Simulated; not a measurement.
# Ir, r2SCAN: a self-consistent calculation at fixed positions

Program: an electronic-structure code (development build), plane waves with its own PAW datasets. The system is an isolated atom, molecule or cluster in a periodic box.

## Input

Lengths are in Å, energies in eV and positions fractional. Keys for the starting density, mixing and convergence are left out.

```yaml
crystal:
  lattice:
    - [9.679341, 0.0, 0.0]
    - [0.0, 11.393413, 0.0]
    - [0.0, 0.0, 10.262467]
  atoms:
    - { symbol: Ir, position: [0.370942, 0.186934, 0.723098] }
kpoints:
  mp_grid: { grid: [1, 1, 1], shift: [0.0, 0.0, 0.0] }
magnetization:
  spin_polarized: false
scf:
  occupations: { method: fermi_dirac, width: 0.1213 }
  lower_state_search: "off"
hamiltonian:
  pseudopotentials: { kind: paw }
  xc: r2scan
basis:
  ecutwfc: 500
```

## Result

- Free energy: -11939.7251 eV per cell, -11939.7251 eV per atom (its zero depends on the PAW datasets)
- Energy extrapolated to zero smearing: -11939.3268 eV per cell
- Valence electrons: 17
- k-points at the start of the run: 1
- Spin: not polarised

Electrons near each atom are the smooth valence density's integral over a sphere (radii in Å: Ir 1.40). The spheres may overlap, only waves up to 11 Å⁻¹ are summed, and the values aren't ionic charges.

| Atom | Electrons |
|---|---|
| Ir 1 | 15.32 |

Long-wave Fourier components of the smooth valence density, as its integral over the cell times exp(-iG·r), in electrons:

| h k l | d, Å | Re | Im |
|---|---|---|---|
| 0 1 0 | 11.393 | 6.28 | -15.0 |
| 0 0 1 | 10.262 | -2.71 | 15.9 |
| 1 0 0 | 9.679 | -11.0 | -11.6 |
| 0 1 1 | 7.625 | 13.1 | 8.28 |
| 0 1 -1 | 7.625 | -15.1 | -3.48 |
| 1 1 0 | 7.377 | -14.4 | 5.47 |
| 1 -1 0 | 7.377 | 6.19 | -14.1 |
| 1 0 1 | 7.042 | 12.6 | -8.48 |
| 1 0 -1 | 7.042 | -9.12 | 12.2 |
| 1 1 1 | 5.990 | -2.83 | -14.4 |
| 1 1 -1 | 5.990 | 7.43 | 12.6 |
| 1 -1 1 | 5.990 | 12.2 | 8.06 |
| 1 -1 -1 | 5.990 | -14.2 | -3.56 |
| 0 2 0 | 5.697 | -10.1 | -10.3 |

This state isn't known to be the ground state.
